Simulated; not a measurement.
# Fe2, PBE: a self-consistent calculation at fixed positions

Program: an electronic-structure code (development build), plane waves with its own PAW datasets. The cell is a known structure type with other elements put in, at an estimated volume. It was generated, and needn't be a real material.

## Input

Lengths are in Å, energies in eV and positions fractional. Keys for the starting density, mixing and convergence are left out.

```yaml
crystal:
  lattice:
    - [2.60450979, 0.0, 0.0]
    - [0.0, 2.60450979, 0.0]
    - [0.0, 0.0, 3.68333307]
  atoms:
    - { symbol: Fe, position: [0.0, 0.0, 0.0], spin: 2.87, spin_axis: [0.0, 0.0, 1.0] }
    - { symbol: Fe, position: [0.5, 0.5, 0.5], spin: 2.87, spin_axis: [0.86603, 0.0, 0.5] }
kpoints:
  mp_grid: { grid: [7, 7, 5], shift: [0.5, 0.5, 0.0] }
magnetization:
  noncollinear: true
  spin_orbit: false
scf:
  occupations: { method: fermi_dirac }
hamiltonian:
  pseudopotentials: { kind: paw }
  xc: pbe
basis:
  ecutwfc: 420
```

## Result

The moments were held by a constraint that the input above leaves out: spin_locking {"lock_directions": true}.

- Free energy: -8960.6624 eV per cell, -4480.3312 eV per atom (its zero depends on the PAW datasets)
- Energy extrapolated to zero smearing: -8960.6175 eV per cell
- Valence electrons: 32
- k-points at the start of the run: 30
- Spin: spinor wavefunctions
- Total spin moment of the cell: about (2.1, 0.0, 3.7) μB

Electrons near each atom are the smooth valence density's integral over a sphere (radii in Å: Fe 1.40). The spheres may overlap, only waves up to 11 Å⁻¹ are summed, and the values aren't ionic charges. The spin moments are the program's own, under a smooth weight round each atom that overlaps its neighbours', so an atom can show some of a neighbour's spin and they needn't add up to the total.

| Atom | Electrons | Spin moment (x, y, z), μB |
|---|---|---|
| Fe 1 | 15.76 | 0.03, 0.00, 2.42 |
| Fe 2 | 15.76 | 2.08, 0.00, 1.24 |

Long-wave Fourier components of the smooth valence density, as its integral over the cell times exp(-iG·r), in electrons:

| h k l | d, Å | Re | Im |
|---|---|---|---|
| 0 1 1 | 2.127 | 17.7 | 0.00 |
| 0 1 -1 | 2.127 | 17.7 | 0.00 |
| 1 0 1 | 2.127 | 17.7 | 0.00 |
| 1 0 -1 | 2.127 | 17.7 | 0.00 |
| 0 0 2 | 1.842 | 15.4 | 0.00 |
| 1 1 0 | 1.842 | 15.3 | 0.00 |
| 1 -1 0 | 1.842 | 15.3 | 0.00 |
| 1 1 2 | 1.302 | 9.43 | 0.00 |
| 1 1 -2 | 1.302 | 9.43 | 0.00 |
| 1 -1 2 | 1.302 | 9.43 | 0.00 |
| 1 -1 -2 | 1.302 | 9.43 | 0.00 |
| 0 2 0 | 1.302 | 9.45 | 0.00 |
| 2 0 0 | 1.302 | 9.45 | 0.00 |
| 0 1 3 | 1.111 | 6.61 | 0.00 |
